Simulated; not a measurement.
# Mg2Sb2Sr, HSE06: a self-consistent calculation at fixed positions

Program: an electronic-structure code (development build), plane waves with its own PAW datasets. The cell is strained, with displaced atoms. It was generated, and needn't be a real material.

## Input

Lengths are in Å, energies in eV and positions fractional. Keys for the starting density, mixing and convergence are left out.

```yaml
crystal:
  lattice:
    - [4.653603, -0.011055, 0.06287]
    - [-2.336375, 4.164778, -0.112013]
    - [0.104739, -0.155007, 7.842067]
  atoms:
    - { symbol: Mg, position: [0.352093, 0.722051, 0.636592] }
    - { symbol: Mg, position: [0.748781, 0.407856, 0.401425] }
    - { symbol: Sb, position: [0.223181, 0.665061, 0.287393] }
    - { symbol: Sb, position: [0.711761, 0.411895, 0.716364] }
    - { symbol: Sr, position: [0.933245, 0.936667, 0.021176] }
kpoints:
  mp_grid: { grid: [3, 3, 1], shift: [0, 0, 0] }
magnetization:
  spin_polarized: false
scf:
  occupations: { method: fermi_dirac }
hamiltonian:
  pseudopotentials: { kind: paw }
  xc: hse06
basis:
  ecutwfc: 420
```

## Result

The hybrid ran on the mesh above. Its free energy and density were then corrected to a 5×4×3 mesh, by adding the change that a PBE run showed between the two meshes.

- Free energy: -20373.7295 eV per cell, -4074.7459 eV per atom (its zero depends on the PAW datasets)
- Valence electrons: 60
- k-points at the start of the run: 5
- Spin: not polarised

Electrons near each atom are the smooth valence density's integral over a sphere (radii in Å: Mg 1.40, Sb 1.40, Sr 1.40). The spheres may overlap, only waves up to 11 Å⁻¹ are summed, and the values aren't ionic charges.

| Atom | Electrons |
|---|---|
| Mg 1 | 8.98 |
| Mg 2 | 9.51 |
| Sb 3 | 13.47 |
| Sb 4 | 13.39 |
| Sr 5 | 7.97 |

Long-wave Fourier components of the smooth valence density, as its integral over the cell times exp(-iG·r), in electrons:

| h k l | d, Å | Re | Im |
|---|---|---|---|
| 0 0 1 | 7.835 | -11.3 | 0.53 |
| 0 1 0 | 4.157 | -17.7 | 9.75 |
| 1 -1 0 | 4.067 | -17.4 | -7.39 |
| 1 0 0 | 4.053 | 0.12 | 3.88 |
| 0 0 2 | 3.918 | -12.5 | -1.48 |
| 0 1 -1 | 3.733 | 8.12 | 1.29 |
| 1 -1 1 | 3.674 | 20.7 | 6.99 |
| 0 1 1 | 3.614 | 20.4 | -1.78 |
| 1 0 1 | 3.606 | -2.27 | -7.89 |
| 1 0 -1 | 3.594 | 18.4 | 8.55 |
| 1 -1 -1 | 3.548 | 9.85 | -1.05 |
| 0 1 -2 | 2.908 | 7.29 | 1.28 |
| 1 -1 2 | 2.883 | 19.1 | -0.35 |
| 1 0 2 | 2.823 | 0.51 | 9.20 |

This state isn't known to be the ground state.
